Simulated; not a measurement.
# CuN2Ca2Br2, r2SCAN: a self-consistent calculation at fixed positions

Program: an electronic-structure code (development build), plane waves with its own PAW datasets. The cell is a known structure type with other elements put in, at an estimated volume. It was generated, and needn't be a real material.

## Input

Lengths are in Å, energies in eV and positions fractional. Keys for the starting density, mixing and convergence are left out.

```yaml
crystal:
  lattice:
    - [0.0, 3.855487, 0.0]
    - [3.855487, 0.0, 0.0]
    - [1.927743, 1.927743, -8.588532]
  atoms:
    - { symbol: Cu, position: [0.0, 0.0, 0.0] }
    - { symbol: "N", position: [0.5, 0.0, 0.0] }
    - { symbol: "N", position: [0.0, 0.5, 0.0] }
    - { symbol: Ca, position: [0.4097, 0.4097, 0.1806] }
    - { symbol: Ca, position: [0.5903, 0.5903, 0.8194] }
    - { symbol: Br, position: [0.1707, 0.1707, 0.6586] }
    - { symbol: Br, position: [0.8293, 0.8293, 0.3414] }
kpoints:
  mp_grid: { grid: [5, 5, 2], shift: [0.5, 0.5, 0.0] }
magnetization:
  spin_polarized: false
scf:
  occupations: { method: fermi_dirac }
  lower_state_search: "off"
hamiltonian:
  pseudopotentials: { kind: paw }
  xc: r2scan
basis:
  ecutwfc: 500
```

## Result

- Free energy: -16636.2412 eV per cell, -2376.6059 eV per atom (its zero depends on the PAW datasets)
- Energy extrapolated to zero smearing: -16636.1708 eV per cell
- Valence electrons: 63
- k-points at the start of the run: 18
- Spin: not polarised

Electrons near each atom are the smooth valence density's integral over a sphere (radii in Å: Cu 1.40, N 1.02, Ca 1.40, Br 1.40). The spheres may overlap, only waves up to 11 Å⁻¹ are summed, and the values aren't ionic charges.

| Atom | Electrons |
|---|---|
| Cu 1 | 19.37 |
| N 2 | 4.78 |
| N 3 | 4.78 |
| Ca 4 | 8.55 |
| Ca 5 | 8.55 |
| Br 6 | 6.15 |
| Br 7 | 6.15 |

Long-wave Fourier components of the smooth valence density, as its integral over the cell times exp(-iG·r), in electrons:

| h k l | d, Å | Re | Im |
|---|---|---|---|
| 0 0 1 | 8.588 | 28.6 | 0.00 |
| 0 0 2 | 4.294 | 11.9 | 0.00 |
| 0 1 0 | 3.762 | 8.43 | 0.00 |
| 0 1 1 | 3.762 | 8.43 | 0.00 |
| 1 0 0 | 3.762 | 8.43 | 0.00 |
| 1 0 1 | 3.762 | 8.43 | 0.00 |
| 0 1 2 | 3.198 | 9.78 | 0.00 |
| 0 1 -1 | 3.198 | 9.78 | 0.00 |
| 1 0 2 | 3.198 | 9.78 | 0.00 |
| 1 0 -1 | 3.198 | 9.78 | 0.00 |
| 0 0 3 | 2.863 | 15.3 | 0.00 |
| 1 1 1 | 2.726 | 22.4 | 0.00 |
| 1 -1 0 | 2.726 | 22.4 | 0.00 |
| 1 1 0 | 2.599 | 9.40 | 0.00 |

This state isn't known to be the ground state.
